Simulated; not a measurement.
# YbMn2BiSb, a composed functional: a self-consistent calculation at fixed positions

Program: an electronic-structure code (development build), plane waves with its own PAW datasets. The cell is a crystal's, with a point defect. It was generated, and needn't be a real material.

## Input

Lengths are in Å, energies in eV and positions fractional. Keys for the starting density, mixing and convergence are left out.

```yaml
crystal:
  lattice:
    - [4.659508, -0.000162, 0.016607]
    - [-2.329894, 4.021834, -0.01529]
    - [0.02732, -0.01327, 7.679936]
  atoms:
    - { symbol: Yb, position: [0.96113, 0.954232, 0.984365] }
    - { symbol: Mn, position: [0.284, 0.660332, 0.63617] }
    - { symbol: Mn, position: [0.666289, 0.380808, 0.339256] }
    - { symbol: Bi, position: [0.311962, 0.624188, 0.216391] }
    - { symbol: Sb, position: [0.714647, 0.329606, 0.757495] }
kpoints:
  mp_grid: { grid: [5, 5, 3], shift: [0.5, 0.5, 0.5] }
magnetization:
  spin_polarized: false
scf:
  occupations: { method: fermi_dirac }
  lower_state_search: standard
hamiltonian:
  pseudopotentials: { kind: paw }
  xc: { exchange: r2scan, correlation: pbesol }
basis:
  ecutwfc: 500
```

## Result

- Free energy: -40562.2238 eV per cell, -8112.4448 eV per atom (its zero depends on the PAW datasets)
- Energy extrapolated to zero smearing: -40562.0924 eV per cell
- Valence electrons: 84
- k-points at the start of the run: 38
- Spin: not polarised

Electrons near each atom are the smooth valence density's integral over a sphere (radii in Å: Yb 1.40, Mn 1.40, Bi 1.40, Sb 1.40). The spheres may overlap, only waves up to 11 Å⁻¹ are summed, and the values aren't ionic charges.

| Atom | Electrons |
|---|---|
| Yb 1 | 21.95 |
| Mn 2 | 14.01 |
| Mn 3 | 14.00 |
| Bi 4 | 13.01 |
| Sb 5 | 13.23 |

Long-wave Fourier components of the smooth valence density, as its integral over the cell times exp(-iG·r), in electrons:

| h k l | d, Å | Re | Im |
|---|---|---|---|
| 0 0 1 | 7.680 | 8.93 | 1.41 |
| 1 -1 0 | 4.032 | -4.48 | -1.82 |
| 1 0 0 | 4.032 | 3.49 | 4.43 |
| 0 1 0 | 4.022 | -9.66 | 4.96 |
| 0 0 2 | 3.840 | -8.39 | -0.52 |
| 1 -1 1 | 3.582 | 23.2 | -5.02 |
| 1 0 1 | 3.576 | 19.0 | 11.1 |
| 0 1 -1 | 3.568 | 22.9 | -1.93 |
| 1 0 -1 | 3.563 | 23.0 | -0.95 |
| 1 -1 -1 | 3.558 | 23.6 | 7.71 |
| 0 1 1 | 3.558 | 24.8 | 9.66 |
| 1 -1 2 | 2.792 | 45.1 | 10.6 |
| 1 0 2 | 2.787 | 0.26 | 0.98 |
| 0 1 -2 | 2.782 | 11.2 | 5.34 |

This state isn't known to be the ground state.
